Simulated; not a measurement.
# Ni2S2Tl, a composed functional: a self-consistent calculation at fixed positions

Program: an electronic-structure code (development build), plane waves with its own PAW datasets. The cell is strained, with displaced atoms. It was generated, and needn't be a real material.

## Input

Lengths are in Å, energies in eV and positions fractional. Keys for the starting density, mixing and convergence are left out.

```yaml
crystal:
  lattice:
    - [-0.014145, 3.812753, -0.01878]
    - [3.885491, -0.014145, 0.037508]
    - [1.872516, 1.930926, -6.604455]
  atoms:
    - { symbol: Ni, position: [0.748793, 0.246422, 0.510858] }
    - { symbol: Ni, position: [0.254243, 0.73459, 0.491835] }
    - { symbol: S, position: [0.347223, 0.358084, 0.271811] }
    - { symbol: S, position: [0.634541, 0.627684, 0.725305] }
    - { symbol: Tl, position: [0.99439, 0.014121, 0.009332] }
kpoints:
  mp_grid: { grid: [5, 5, 3], shift: [0.5, 0.0, 0.0] }
magnetization:
  spin_polarized: false
scf:
  occupations: { method: fermi_dirac }
  lower_state_search: "off"
hamiltonian:
  pseudopotentials: { kind: paw }
  xc: { exchange: { b88: 0.84, rpw86: 0.16 }, correlation: pbe }
basis:
  ecutwfc: 420
```

## Result

- Free energy: -25010.6857 eV per cell, -5002.1371 eV per atom (its zero depends on the PAW datasets)
- Energy extrapolated to zero smearing: -25010.5625 eV per cell
- Valence electrons: 61
- k-points at the start of the run: 38
- Spin: not polarised

Electrons near each atom are the smooth valence density's integral over a sphere (radii in Å: Ni 1.38, S 1.32, Tl 1.40). The spheres may overlap, only waves up to 11 Å⁻¹ are summed, and the values aren't ionic charges.

| Atom | Electrons |
|---|---|
| Ni 1 | 17.50 |
| Ni 2 | 17.49 |
| S 3 | 5.27 |
| S 4 | 5.27 |
| Tl 5 | 11.17 |

Long-wave Fourier components of the smooth valence density, as its integral over the cell times exp(-iG·r), in electrons:

| h k l | d, Å | Re | Im |
|---|---|---|---|
| 0 0 1 | 6.613 | -24.0 | -0.38 |
| 0 1 0 | 3.747 | 2.59 | -1.02 |
| 0 1 1 | 3.708 | 6.64 | -1.31 |
| 1 0 1 | 3.673 | 2.31 | -0.48 |
| 1 0 0 | 3.654 | 3.52 | 0.05 |
| 0 0 2 | 3.306 | 29.9 | -1.47 |
| 0 1 -1 | 2.943 | 10.3 | -0.09 |
| 1 0 2 | 2.897 | 13.3 | -0.31 |
| 0 1 2 | 2.887 | 6.37 | -1.26 |
| 1 0 -1 | 2.870 | 12.7 | 0.81 |
| 1 -1 0 | 2.731 | -15.3 | 2.61 |
| 1 1 1 | 2.711 | -15.3 | -1.27 |
| 1 -1 1 | 2.542 | 30.1 | -1.57 |
| 1 1 0 | 2.514 | 29.6 | 0.87 |

This state isn't known to be the ground state.
